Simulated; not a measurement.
# Rb2O6Cl2, r2SCAN: a self-consistent calculation at fixed positions

Program: an electronic-structure code (development build), plane waves with its own PAW datasets. The cell is strained, with displaced atoms. It was generated, and needn't be a real material.

## Input

Lengths are in Å, energies in eV and positions fractional. Keys for the starting density, mixing and convergence are left out.

```yaml
crystal:
  lattice:
    - [3.150032, 5.435786, -0.006013]
    - [-3.12067, 1.791871, 2.815559]
    - [3.09048, -1.783756, 5.592126]
  atoms:
    - { symbol: Rb, position: [0.024569, 0.009407, 0.018922] }
    - { symbol: Rb, position: [0.502322, 0.011642, 0.534435] }
    - { symbol: O, position: [0.991694, 0.153784, 0.545958] }
    - { symbol: O, position: [0.460171, 0.144123, 0.038269] }
    - { symbol: O, position: [0.185739, 0.536466, 0.328082] }
    - { symbol: O, position: [0.699357, 0.512002, 0.827046] }
    - { symbol: O, position: [0.300564, 0.53951, 0.843363] }
    - { symbol: O, position: [0.79079, 0.482661, 0.327175] }
    - { symbol: Cl, position: [0.998151, 0.466739, 0.480869] }
    - { symbol: Cl, position: [0.500094, 0.457595, 0.974597] }
kpoints:
  mp_grid: { grid: [3, 4, 3], shift: [0.5, 0.0, 0.0] }
magnetization:
  spin_polarized: false
scf:
  occupations: { method: cold, width: 0.1477 }
  lower_state_search: "off"
hamiltonian:
  pseudopotentials: { kind: paw }
  xc: r2scan
total_charge: 2
basis:
  ecutwfc: 500
```

## Result

- Free energy: -12128.5139 eV per cell, -1212.8514 eV per atom (its zero depends on the PAW datasets)
- Energy extrapolated to zero smearing: -12128.5083 eV per cell
- Valence electrons: 66
- k-points at the start of the run: 19
- Spin: not polarised

Electrons near each atom are the smooth valence density's integral over a sphere (radii in Å: Rb 1.40, O 0.95, Cl 1.28). The spheres may overlap, only waves up to 11 Å⁻¹ are summed, and the values aren't ionic charges.

| Atom | Electrons |
|---|---|
| Rb 1 | 7.41 |
| Rb 2 | 7.40 |
| O 3 | 5.83 |
| O 4 | 5.79 |
| O 5 | 5.63 |
| O 6 | 5.59 |
| O 7 | 5.67 |
| O 8 | 5.50 |
| Cl 9 | 8.16 |
| Cl 10 | 8.24 |

Long-wave Fourier components of the smooth valence density, as its integral over the cell times exp(-iG·r), in electrons:

| h k l | d, Å | Re | Im |
|---|---|---|---|
| 0 0 1 | 6.603 | 0.63 | 0.91 |
| 1 0 0 | 6.282 | 0.25 | -1.77 |
| 1 0 1 | 4.553 | -10.9 | -9.55 |
| 1 0 -1 | 4.550 | -9.81 | 3.29 |
| 0 1 0 | 4.548 | -11.2 | -9.08 |
| 0 1 1 | 3.925 | -0.46 | 1.17 |
| 1 -1 0 | 3.691 | -1.91 | -1.60 |
| 1 1 0 | 3.678 | 1.17 | -2.01 |
| 0 1 -1 | 3.588 | 0.56 | -0.14 |
| 1 -1 -1 | 3.333 | 17.4 | -15.0 |
| 1 1 1 | 3.325 | 14.1 | 12.0 |
| 0 0 2 | 3.301 | 13.9 | 9.85 |
| 2 0 0 | 3.141 | 9.33 | 0.15 |
| 1 -1 1 | 3.120 | 11.4 | -2.43 |

This state isn't known to be the ground state.
